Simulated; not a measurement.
# TmHg, ωPBEh: a self-consistent calculation at fixed positions

Program: an electronic-structure code (development build), plane waves with its own PAW datasets. The cell matches entry 1523867 of the Crystallography Open Database, at 1.030 times its volume per atom.

## Input

Lengths are in Å, energies in eV and positions fractional. Keys for the starting density, mixing and convergence are left out.

```yaml
crystal:
  lattice:
    - [3.667583, 0.0, 0.0]
    - [0.0, 3.667583, 0.0]
    - [0.0, 0.0, 3.667583]
  atoms:
    - { symbol: Tm, position: [0.5, 0.5, 0.5] }
    - { symbol: Hg, position: [0.0, 0.0, 0.0] }
kpoints:
  mp_grid: { grid: [3, 3, 3], shift: [0, 0, 0] }
magnetization:
  spin_polarized: false
scf:
  occupations: { method: fermi_dirac }
hamiltonian:
  pseudopotentials: { kind: paw }
  xc: wpbeh
basis:
  ecutwfc: 420
```

## Result

The hybrid ran on the mesh above. Its free energy and density were then corrected to a 5×5×5 mesh, by adding the change that a PBE run showed between the two meshes.

- Free energy: -26706.5025 eV per cell, -13353.2513 eV per atom (its zero depends on the PAW datasets)
- Valence electrons: 43
- Spin: not polarised

Electrons near each atom are the smooth valence density's integral over a sphere (radii in Å: Tm 1.40, Hg 1.40). The spheres may overlap, only waves up to 11 Å⁻¹ are summed, and the values aren't ionic charges.

| Atom | Electrons |
|---|---|
| Tm 1 | 20.79 |
| Hg 2 | 18.69 |

Long-wave Fourier components of the smooth valence density, as its integral over the cell times exp(-iG·r), in electrons:

| h k l | d, Å | Re | Im |
|---|---|---|---|
| 0 0 1 | 3.668 | -2.86 | 0.00 |
| 0 1 0 | 3.668 | -2.89 | 0.00 |
| 1 0 0 | 3.668 | -2.86 | 0.00 |
| 0 1 1 | 2.593 | 25.1 | 0.00 |
| 0 1 -1 | 2.593 | 25.1 | 0.00 |
| 1 0 1 | 2.593 | 25.2 | 0.00 |
| 1 0 -1 | 2.593 | 25.2 | 0.00 |
| 1 1 0 | 2.593 | 25.1 | 0.00 |
| 1 -1 0 | 2.593 | 25.1 | 0.00 |
| 1 1 1 | 2.118 | -3.93 | 0.00 |
| 1 1 -1 | 2.118 | -3.93 | 0.00 |
| 1 -1 1 | 2.118 | -3.93 | 0.00 |
| 1 -1 -1 | 2.118 | -3.93 | 0.00 |
| 0 0 2 | 1.834 | 17.2 | 0.00 |

A later search on this cell and these settings reached a lower state, so the state above isn't the ground state.
